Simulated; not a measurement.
# La2Cu2Si2, r2SCAN: a self-consistent calculation at fixed positions

Program: an electronic-structure code (development build), plane waves with its own PAW datasets. The cell is strained, with displaced atoms. It was generated, and needn't be a real material.

## Input

Lengths are in Å, energies in eV and positions fractional. Keys for the starting density, mixing and convergence are left out.

```yaml
crystal:
  lattice:
    - [4.241439, 0.082438, -0.04243]
    - [-2.049326, 3.69532, -0.02163]
    - [-0.08112, -0.094584, 8.104296]
  atoms:
    - { symbol: La, position: [0.006742, 0.033612, 0.005429] }
    - { symbol: La, position: [0.001449, 0.99412, 0.507159] }
    - { symbol: Cu, position: [0.354221, 0.665871, 0.251037] }
    - { symbol: Cu, position: [0.670571, 0.317657, 0.734738] }
    - { symbol: Si, position: [0.318975, 0.662429, 0.752006] }
    - { symbol: Si, position: [0.637987, 0.310202, 0.252942] }
kpoints:
  mp_grid: { grid: [5, 5, 3], shift: [0.5, 0.0, 0.5] }
magnetization:
  spin_polarized: false
scf:
  occupations: { method: gaussian, width: 0.1214 }
  lower_state_search: "off"
hamiltonian:
  pseudopotentials: { kind: paw }
  xc: r2scan
basis:
  ecutwfc: 500
```

## Result

- Free energy: -27073.7079 eV per cell, -4512.2846 eV per atom (its zero depends on the PAW datasets)
- Energy extrapolated to zero smearing: -27073.7037 eV per cell
- Valence electrons: 68
- k-points at the start of the run: 38
- Spin: not polarised

Electrons near each atom are the smooth valence density's integral over a sphere (radii in Å: La 1.40, Cu 1.40, Si 1.40). The spheres may overlap, only waves up to 11 Å⁻¹ are summed, and the values aren't ionic charges.

| Atom | Electrons |
|---|---|
| La 1 | 8.20 |
| La 2 | 8.21 |
| Cu 3 | 18.70 |
| Cu 4 | 18.68 |
| Si 5 | 3.42 |
| Si 6 | 3.44 |

Long-wave Fourier components of the smooth valence density, as the integral over the cell of the density times exp(-iG·r), in electrons:

| h k l | d, Å | Re | Im |
|---|---|---|---|
| 0 0 1 | 8.101 | -1.89 | 0.02 |
| 0 0 2 | 4.051 | -24.5 | -3.75 |
| 1 0 0 | 3.748 | -8.33 | 0.78 |
| 0 1 0 | 3.734 | -5.42 | -1.88 |
| 1 -1 0 | 3.627 | -6.76 | 2.58 |
| 1 0 -1 | 3.439 | 23.8 | -3.92 |
| 0 1 -1 | 3.420 | -23.8 | -1.14 |
| 1 0 1 | 3.365 | -22.2 | 1.02 |
| 0 1 1 | 3.362 | 24.9 | 1.39 |
| 1 -1 -1 | 3.317 | -22.8 | 5.59 |
| 1 -1 1 | 3.304 | 24.5 | -1.35 |
| 1 0 -2 | 2.791 | 20.6 | -1.61 |
| 0 1 -2 | 2.777 | 22.9 | -0.50 |
| 0 1 2 | 2.715 | 17.2 | 0.40 |

This state isn't known to be the ground state.
